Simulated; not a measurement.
# Fe2Yb4N8, LDA +U: a self-consistent calculation at fixed positions

Program: an electronic-structure code (development build), plane waves with its own PAW datasets. The cell is a known structure type with other elements put in, at an estimated volume. It was generated, and needn't be a real material.

## Input

Lengths are in Å, energies in eV and positions fractional. Keys for the starting density, mixing and convergence are left out.

```yaml
crystal:
  lattice:
    - [0.0, 4.716213, 4.716213]
    - [4.716213, 0.0, 4.716213]
    - [4.716213, 4.716213, 0.0]
  atoms:
    - { symbol: Fe, position: [0.0, 0.0, 0.0] }
    - { symbol: Fe, position: [0.25, 0.25, 0.25] }
    - { symbol: Yb, position: [0.625, 0.625, 0.625] }
    - { symbol: Yb, position: [0.125, 0.625, 0.625] }
    - { symbol: Yb, position: [0.625, 0.625, 0.125] }
    - { symbol: Yb, position: [0.625, 0.125, 0.625] }
    - { symbol: "N", position: [0.377, 0.377, 0.377] }
    - { symbol: "N", position: [0.381, 0.873, 0.873] }
    - { symbol: "N", position: [0.377, 0.377, 0.869] }
    - { symbol: "N", position: [0.873, 0.381, 0.873] }
    - { symbol: "N", position: [0.869, 0.377, 0.377] }
    - { symbol: "N", position: [0.873, 0.873, 0.873] }
    - { symbol: "N", position: [0.377, 0.869, 0.377] }
    - { symbol: "N", position: [0.873, 0.873, 0.381] }
kpoints:
  mp_grid: { grid: [4, 4, 4], shift: [0.0, 0.0, 0.0] }
magnetization:
  spin_polarized: false
scf:
  occupations: { method: methfessel_paxton, width: 0.1201 }
hamiltonian:
  pseudopotentials: { kind: paw }
  xc: lda
  hubbard:
    projectors: all-electron-ortho-atomic
    sites: [{ species: Yb, l: f, u: 8.25, j: 0.96 }]
basis:
  ecutwfc: 420
```

## Result

- Free energy: -66064.9988 eV per cell, -4718.9285 eV per atom (its zero depends on the PAW datasets)
- Energy extrapolated to zero smearing: -66064.9990 eV per cell
- Valence electrons: 168
- k-points at the start of the run: 8
- Spin: not polarised

Electrons near each atom are the smooth valence density's integral over a sphere (radii in Å: Fe 1.40, Yb 1.40, N 1.02). The spheres may overlap, only waves up to 11 Å⁻¹ are summed, and the values aren't ionic charges.

| Atom | Electrons |
|---|---|
| Fe 1 | 15.45 |
| Fe 2 | 15.45 |
| Yb 3 | 22.40 |
| Yb 4 | 22.40 |
| Yb 5 | 22.40 |
| Yb 6 | 22.40 |
| N 7 | 4.58 |
| N 8 | 4.58 |
| N 9 | 4.58 |
| N 10 | 4.58 |
| N 11 | 4.58 |
| N 12 | 4.58 |
| N 13 | 4.58 |
| N 14 | 4.58 |

Eigenvalues of the Hubbard occupation matrices (for one spin):

- Yb 3 4f: 0.95 0.95 0.95 0.99 0.99 0.99 1.00
- Yb 4 4f: 0.95 0.95 0.95 0.99 0.99 0.99 1.00
- Yb 5 4f: 0.95 0.95 0.95 0.99 0.99 0.99 1.00
- Yb 6 4f: 0.95 0.95 0.95 0.99 0.99 0.99 1.00

Long-wave Fourier components of the smooth valence density, as its integral over the cell times exp(-iG·r), in electrons:

| h k l | d, Å | Re | Im |
|---|---|---|---|
| 0 0 1 | 5.446 | -15.9 | 15.9 |
| 0 1 0 | 5.446 | -15.9 | 15.9 |
| 1 0 0 | 5.446 | -15.9 | 15.9 |
| 1 1 1 | 5.446 | -15.9 | -15.9 |
| 0 1 -1 | 3.335 | 23.7 | 0.00 |
| 1 0 -1 | 3.335 | 23.7 | 0.00 |
| 1 1 2 | 3.335 | 23.7 | 0.00 |
| 1 -1 0 | 3.335 | 23.7 | 0.00 |
| 1 2 1 | 3.335 | 23.7 | 0.00 |
| 2 1 1 | 3.335 | 23.7 | 0.00 |
| 0 1 2 | 2.844 | 33.4 | 33.4 |
| 0 2 1 | 2.844 | 33.4 | 33.4 |
| 1 0 2 | 2.844 | 33.4 | 33.4 |
| 1 1 -1 | 2.844 | 33.4 | -33.4 |

This state isn't known to be the ground state.
